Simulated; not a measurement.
# Ru, PBE: a self-consistent calculation at fixed positions

Program: an electronic-structure code (development build), plane waves with its own PAW datasets. The cell is a known structure type with other elements put in, then strained and with its atoms displaced. It was generated, and needn't be a real material.

## Input

Lengths are in Å, energies in eV and positions fractional. Keys for the starting density, mixing and convergence are left out.

```yaml
crystal:
  lattice:
    - [0.084358, 1.865606, 1.958883]
    - [1.937761, 0.009994, 2.033246]
    - [1.957381, 1.959589, -0.009625]
  atoms:
    - { symbol: Ru, position: [0.988008, 0.968151, 0.998714] }
kpoints:
  mp_grid: { grid: [8, 8, 8], shift: [0.5, 0.0, 0.5] }
magnetization:
  spin_polarized: false
scf:
  occupations: { method: fermi_dirac }
  lower_state_search: "off"
hamiltonian:
  pseudopotentials: { kind: paw }
  xc: pbe
basis:
  ecutwfc: 420
```

## Result

- Free energy: -5878.4744 eV per cell, -5878.4744 eV per atom (its zero depends on the PAW datasets)
- Energy extrapolated to zero smearing: -5878.4519 eV per cell
- Valence electrons: 16
- k-points at the start of the run: 256
- Spin: not polarised

Electrons near each atom are the smooth valence density's integral over a sphere (radii in Å: Ru 1.40). The spheres may overlap, only waves up to 11 Å⁻¹ are summed, and the values aren't ionic charges.

| Atom | Electrons |
|---|---|
| Ru 1 | 15.24 |

Long-wave Fourier components of the smooth valence density, as its integral over the cell times exp(-iG·r), in electrons:

| h k l | d, Å | Re | Im |
|---|---|---|---|
| 0 0 1 | 2.284 | 7.01 | 0.06 |
| 1 1 1 | 2.269 | 6.67 | 1.94 |
| 0 1 0 | 2.248 | 6.72 | 1.36 |
| 1 0 0 | 2.138 | 6.34 | 0.48 |
| 1 1 0 | 1.998 | 5.51 | 1.56 |
| 1 0 1 | 1.904 | 5.25 | 0.44 |
| 0 1 1 | 1.902 | 5.14 | 1.09 |
| 0 1 -1 | 1.410 | 2.56 | 0.50 |
| 1 2 1 | 1.403 | 2.27 | 1.19 |
| 1 1 2 | 1.385 | 2.37 | 0.71 |
| 1 0 -1 | 1.355 | 2.28 | 0.15 |
| 2 1 1 | 1.349 | 2.11 | 0.79 |
| 1 -1 0 | 1.310 | 2.02 | -0.25 |
| 1 2 0 | 1.215 | 1.32 | 0.68 |

This state isn't known to be the ground state.
